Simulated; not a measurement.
# Cs3Ga9, r2SCAN: a self-consistent calculation at fixed positions

Program: an electronic-structure code (development build), plane waves with its own PAW datasets. The cell is disordered. It was generated, and needn't be a real material.

## Input

Lengths are in Å, energies in eV and positions fractional. Keys for the starting density, mixing and convergence are left out.

```yaml
crystal:
  lattice:
    - [7.413986, -0.456247, 0.444628]
    - [-0.871214, 7.185859, 0.260552]
    - [0.83971, -1.057977, 6.886207]
  atoms:
    - { symbol: Cs, position: [0.575353, 0.579716, 0.998353] }
    - { symbol: Ga, position: [0.963231, 0.387702, 0.947572] }
    - { symbol: Ga, position: [0.847803, 0.918426, 0.687174] }
    - { symbol: Ga, position: [0.38238, 0.921256, 0.872332] }
    - { symbol: Ga, position: [0.056924, 0.728341, 0.83362] }
    - { symbol: Ga, position: [0.303308, 0.413723, 0.401676] }
    - { symbol: Ga, position: [0.222943, 0.214689, 0.003291] }
    - { symbol: Ga, position: [0.497669, 0.708932, 0.56102] }
    - { symbol: Ga, position: [0.596546, 0.085203, 0.594059] }
    - { symbol: Ga, position: [0.791362, 0.896228, 0.311749] }
    - { symbol: Cs, position: [0.858133, 0.471246, 0.437799] }
    - { symbol: Cs, position: [0.242387, 0.941797, 0.353201] }
kpoints:
  mp_grid: { grid: [3, 3, 3], shift: [0.5, 0.5, 0.0] }
magnetization:
  spin_polarized: false
scf:
  occupations: { method: fermi_dirac }
  lower_state_search: "off"
hamiltonian:
  pseudopotentials: { kind: paw }
  xc: r2scan
basis:
  ecutwfc: 500
```

## Result

- Free energy: -51166.1354 eV per cell, -4263.8446 eV per atom (its zero depends on the PAW datasets)
- Energy extrapolated to zero smearing: -51166.0146 eV per cell
- Valence electrons: 144
- k-points at the start of the run: 14
- Spin: not polarised

Electrons near each atom are the smooth valence density's integral over a sphere (radii in Å: Cs 1.40, Ga 1.40). The spheres may overlap, only waves up to 11 Å⁻¹ are summed, and the values aren't ionic charges.

| Atom | Electrons |
|---|---|
| Cs 1 | 6.71 |
| Ga 2 | 11.81 |
| Ga 3 | 11.86 |
| Ga 4 | 12.06 |
| Ga 5 | 11.87 |
| Ga 6 | 11.76 |
| Ga 7 | 11.79 |
| Ga 8 | 12.01 |
| Ga 9 | 11.99 |
| Ga 10 | 11.85 |
| Cs 11 | 6.71 |
| Cs 12 | 6.71 |

Long-wave Fourier components of the smooth valence density, as its integral over the cell times exp(-iG·r), in electrons:

| h k l | d, Å | Re | Im |
|---|---|---|---|
| 1 0 0 | 7.218 | -1.29 | -2.94 |
| 0 1 0 | 7.092 | 12.9 | 15.3 |
| 0 0 1 | 6.860 | -6.02 | 18.6 |
| 1 -1 0 | 5.514 | 3.73 | 13.2 |
| 1 0 1 | 5.451 | 17.2 | -17.3 |
| 0 1 -1 | 5.193 | 5.82 | -22.7 |
| 1 -1 1 | 4.806 | -0.69 | -38.1 |
| 0 1 1 | 4.705 | -19.8 | 0.00 |
| 1 1 0 | 4.700 | -22.1 | 4.20 |
| 1 0 -1 | 4.601 | 23.3 | -18.6 |
| 1 1 1 | 3.960 | -9.56 | -23.8 |
| 1 -1 -1 | 3.923 | -11.2 | 4.21 |
| 1 1 -1 | 3.800 | -9.17 | -26.7 |
| 2 0 0 | 3.609 | -0.88 | 16.4 |

This state isn't known to be the ground state.
